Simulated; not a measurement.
# N2B2, PBE with spin-orbit coupling: a self-consistent calculation at fixed positions

Program: an electronic-structure code (development build), plane waves with its own PAW datasets. The cell matches entry 1010331 of the Crystallography Open Database, at 1.010 times its volume per atom.

## Input

Lengths are in Å, energies in eV and positions fractional. Keys for the starting density, mixing and convergence are left out.

```yaml
crystal:
  lattice:
    - [2.51804711, 0.0, 0.0]
    - [-1.25902355, 2.18068899, 0.0]
    - [0.0, 0.0, 6.71144827]
  atoms:
    - { symbol: "N", position: [0.0, 0.0, 0.0] }
    - { symbol: "N", position: [0.0, 0.0, 0.5] }
    - { symbol: B, position: [0.3333, 0.6667, 0.0] }
    - { symbol: B, position: [0.6667, 0.3333, 0.0] }
kpoints:
  mp_grid: { grid: [8, 8, 3], shift: [0.0, 0.0, 0.5] }
magnetization:
  noncollinear: true
  spin_orbit: true
scf:
  occupations: { method: fermi_dirac }
hamiltonian:
  pseudopotentials: { kind: paw_fr }
  xc: pbe
basis:
  ecutwfc: 420
```

## Result

- Free energy: -1061.7212 eV per cell, -265.4303 eV per atom (its zero depends on the PAW datasets)
- Energy extrapolated to zero smearing: -1061.6645 eV per cell
- Valence electrons: 16
- k-points at the start of the run: 42
- Spin: spinor wavefunctions, with every site's spin moment under 0.01 μB

Electrons near each atom are the smooth valence density's integral over a sphere (radii in Å: N 1.02, B 1.15). The spheres may overlap, only waves up to 11 Å⁻¹ are summed, and the values aren't ionic charges.

| Atom | Electrons |
|---|---|
| N 1 | 6.22 |
| N 2 | 4.05 |
| B 3 | 5.95 |
| B 4 | 5.95 |

Long-wave Fourier components of the smooth valence density, as its integral over the cell times exp(-iG·r), in electrons:

| h k l | d, Å | Re | Im |
|---|---|---|---|
| 0 0 1 | 6.711 | 4.95 | 0.00 |
| 0 0 2 | 3.356 | 10.3 | 0.00 |
| 0 0 3 | 2.237 | 2.16 | 0.00 |
| 1 -1 0 | 2.181 | 3.78 | 0.00 |
| 0 1 0 | 2.181 | 3.78 | 0.00 |
| 1 0 0 | 2.181 | 3.78 | 0.00 |
| 1 -1 1 | 2.074 | -0.48 | 0.00 |
| 1 -1 -1 | 2.074 | -0.48 | 0.00 |
| 0 1 1 | 2.074 | -0.48 | 0.00 |
| 0 1 -1 | 2.074 | -0.48 | 0.00 |
| 1 0 1 | 2.074 | -0.48 | 0.00 |
| 1 0 -1 | 2.074 | -0.48 | 0.00 |
| 1 -1 2 | 1.829 | 2.88 | 0.00 |
| 1 -1 -2 | 1.829 | 2.88 | 0.00 |

A later search on this cell and these settings reached a state 39 meV per atom lower, so the state above isn't the ground state.
